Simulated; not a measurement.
# Li, PBE: a self-consistent calculation at fixed positions

Program: an electronic-structure code (development build), plane waves with its own PAW datasets. The system is an isolated atom, molecule or cluster in a periodic box.

## Input

Lengths are in Å, energies in eV and positions fractional. Keys for the starting density, mixing and convergence are left out.

```yaml
crystal:
  lattice:
    - [9.664782, 0.0, 0.0]
    - [0.0, 7.241524, 0.0]
    - [0.0, 0.0, 8.746243]
  atoms:
    - { symbol: Li, position: [0.176312, 0.905138, 0.014521] }
kpoints:
  mp_grid: { grid: [1, 1, 1], shift: [0.0, 0.0, 0.0] }
magnetization:
  spin_polarized: false
scf:
  occupations: { method: fermi_dirac }
  lower_state_search: "off"
hamiltonian:
  pseudopotentials: { kind: paw }
  xc: pbe
basis:
  ecutwfc: 420
```

## Result

- Free energy: -203.0613 eV per cell, -203.0613 eV per atom (its zero depends on the PAW datasets)
- Energy extrapolated to zero smearing: -202.9919 eV per cell
- Valence electrons: 3
- k-points at the start of the run: 1
- Spin: not polarised

Electrons near each atom are the smooth valence density's integral over a sphere (radii in Å: Li 1.40). The spheres may overlap, only waves up to 11 Å⁻¹ are summed, and the values aren't ionic charges.

| Atom | Electrons |
|---|---|
| Li 1 | 2.18 |

Long-wave Fourier components of the smooth valence density, as its integral over the cell times exp(-iG·r), in electrons:

| h k l | d, Å | Re | Im |
|---|---|---|---|
| 1 0 0 | 9.665 | 1.19 | -2.38 |
| 0 0 1 | 8.746 | 2.58 | -0.24 |
| 0 1 0 | 7.242 | 2.00 | 1.35 |
| 1 0 1 | 6.485 | 0.86 | -2.22 |
| 1 0 -1 | 6.485 | 1.25 | -2.02 |
| 1 1 0 | 5.795 | 1.97 | -1.11 |
| 1 -1 0 | 5.795 | -0.30 | -2.24 |
| 0 1 1 | 5.578 | 1.95 | 1.08 |
| 0 1 -1 | 5.578 | 1.72 | 1.41 |
| 2 0 0 | 4.832 | -1.29 | -1.72 |
| 1 1 1 | 4.831 | 1.74 | -1.20 |
| 1 1 -1 | 4.831 | 1.93 | -0.86 |
| 1 -1 1 | 4.831 | -0.47 | -2.07 |
| 1 -1 -1 | 4.831 | -0.09 | -2.12 |

This state isn't known to be the ground state.
